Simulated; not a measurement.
# Yb4Ir8, a composed functional: a self-consistent calculation at fixed positions

Program: an electronic-structure code (development build), plane waves with its own PAW datasets. The cell is strained, with displaced atoms. It was generated, and needn't be a real material.

## Input

Lengths are in Å, energies in eV and positions fractional. Keys for the starting density, mixing and convergence are left out.

```yaml
crystal:
  lattice:
    - [-3.821778, 7.524336, 3.807535]
    - [3.812415, 0.004919, 3.788334]
    - [3.806723, 3.749335, 0.010611]
  atoms:
    - { symbol: Yb, position: [0.983013, 0.989965, 0.048047] }
    - { symbol: Yb, position: [0.511044, 0.524475, 0.994365] }
    - { symbol: Yb, position: [0.146212, 0.363065, 0.228667] }
    - { symbol: Yb, position: [0.628228, 0.887558, 0.227079] }
    - { symbol: Ir, position: [0.305645, 0.950556, 0.623767] }
    - { symbol: Ir, position: [0.800707, 0.406833, 0.646579] }
    - { symbol: Ir, position: [0.057096, 0.680338, 0.61221] }
    - { symbol: Ir, position: [0.591421, 0.242091, 0.582166] }
    - { symbol: Ir, position: [0.317026, 0.906336, 0.17989] }
    - { symbol: Ir, position: [0.819482, 0.429099, 0.118464] }
    - { symbol: Ir, position: [0.315366, 0.432965, 0.613068] }
    - { symbol: Ir, position: [0.808848, 0.95228, 0.627754] }
kpoints:
  mp_grid: { grid: [2, 4, 4], shift: [0.5, 0.0, 0.5] }
magnetization:
  spin_polarized: false
scf:
  occupations: { method: fermi_dirac }
  lower_state_search: "off"
hamiltonian:
  pseudopotentials: { kind: paw }
  xc: { exchange: { rpbe: 0.75, b88: 0.25 }, correlation: pbesol }
basis:
  ecutwfc: 420
```

## Result

- Free energy: -151075.1437 eV per cell, -12589.5953 eV per atom (its zero depends on the PAW datasets)
- Energy extrapolated to zero smearing: -151074.7810 eV per cell
- Valence electrons: 232
- k-points at the start of the run: 16
- Spin: not polarised

Electrons near each atom are the smooth valence density's integral over a sphere (radii in Å: Yb 1.40, Ir 1.40). The spheres may overlap, only waves up to 11 Å⁻¹ are summed, and the values aren't ionic charges.

| Atom | Electrons |
|---|---|
| Yb 1 | 22.15 |
| Yb 2 | 22.14 |
| Yb 3 | 22.13 |
| Yb 4 | 22.20 |
| Ir 5 | 16.08 |
| Ir 6 | 16.38 |
| Ir 7 | 16.10 |
| Ir 8 | 16.35 |
| Ir 9 | 16.20 |
| Ir 10 | 16.24 |
| Ir 11 | 16.15 |
| Ir 12 | 16.23 |

Long-wave Fourier components of the smooth valence density, as its integral over the cell times exp(-iG·r), in electrons:

| h k l | d, Å | Re | Im |
|---|---|---|---|
| 1 0 0 | 8.763 | -1.32 | 5.68 |
| 0 1 1 | 4.587 | 0.76 | -4.33 |
| 0 1 0 | 4.562 | -1.40 | -2.23 |
| 1 0 1 | 4.528 | -4.34 | 5.10 |
| 2 0 0 | 4.381 | -8.36 | -3.25 |
| 1 1 1 | 4.374 | -3.05 | -0.57 |
| 1 -1 0 | 4.367 | 3.39 | 6.92 |
| 0 0 1 | 4.358 | 1.41 | -12.2 |
| 1 -1 -1 | 3.812 | 0.73 | 15.2 |
| 1 1 0 | 3.788 | 10.0 | 0.86 |
| 2 0 1 | 3.755 | 6.75 | -4.10 |
| 1 0 -1 | 3.480 | 7.34 | 6.62 |
| 2 -1 0 | 3.473 | 0.90 | -5.23 |
| 2 1 1 | 3.470 | 2.52 | -4.72 |

This state isn't known to be the ground state.
